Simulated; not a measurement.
# ScSi2, PBE: a self-consistent calculation at fixed positions

Program: an electronic-structure code (development build), plane waves with its own PAW datasets. The cell matches entry 1538810 of the Crystallography Open Database, at 1.019 times its volume per atom.

## Input

Lengths are in Å, energies in eV and positions fractional. Keys for the starting density, mixing and convergence are left out.

```yaml
crystal:
  lattice:
    - [1.841786, 3.190063, 0.0]
    - [-1.841786, 3.190063, 0.0]
    - [0.0, 0.0, 3.894924]
  atoms:
    - { symbol: Sc, position: [0.0, 0.0, 0.0] }
    - { symbol: Si, position: [0.3333, 0.3334, 0.5] }
    - { symbol: Si, position: [0.6666, 0.6667, 0.5] }
kpoints:
  mp_grid: { grid: [6, 6, 5], shift: [0.0, 0.0, 0.5] }
magnetization:
  spin_polarized: false
scf:
  occupations: { method: fermi_dirac, width: 0.129 }
  lower_state_search: "off"
hamiltonian:
  pseudopotentials: { kind: paw }
  xc: pbe
basis:
  ecutwfc: 420
```

## Result

- Free energy: -3407.8815 eV per cell, -1135.9605 eV per atom (its zero depends on the PAW datasets)
- Energy extrapolated to zero smearing: -3407.8512 eV per cell
- Valence electrons: 19
- k-points at the start of the run: 39
- Spin: not polarised

Electrons near each atom are the smooth valence density's integral over a sphere (radii in Å: Sc 1.40, Si 1.40). The spheres may overlap, only waves up to 11 Å⁻¹ are summed, and the values aren't ionic charges.

| Atom | Electrons |
|---|---|
| Sc 1 | 9.69 |
| Si 2 | 4.21 |
| Si 3 | 4.21 |

Long-wave Fourier components of the smooth valence density, as its integral over the cell times exp(-iG·r), in electrons:

| h k l | d, Å | Re | Im |
|---|---|---|---|
| 0 0 1 | 3.895 | 3.82 | 0.00 |
| 0 1 0 | 3.190 | 5.35 | 0.00 |
| 1 0 0 | 3.190 | 5.35 | 0.00 |
| 1 1 0 | 3.190 | 5.36 | 0.00 |
| 0 1 1 | 2.468 | 5.78 | 0.00 |
| 0 1 -1 | 2.468 | 5.78 | 0.00 |
| 1 0 1 | 2.468 | 5.78 | 0.00 |
| 1 0 -1 | 2.468 | 5.78 | 0.00 |
| 1 1 1 | 2.468 | 5.78 | 0.00 |
| 1 1 -1 | 2.468 | 5.78 | 0.00 |
| 0 0 2 | 1.948 | 3.97 | 0.00 |
| 1 -1 0 | 1.842 | 3.39 | 0.00 |
| 1 2 0 | 1.842 | 3.39 | 0.00 |
| 2 1 0 | 1.842 | 3.39 | 0.00 |

This state isn't known to be the ground state.
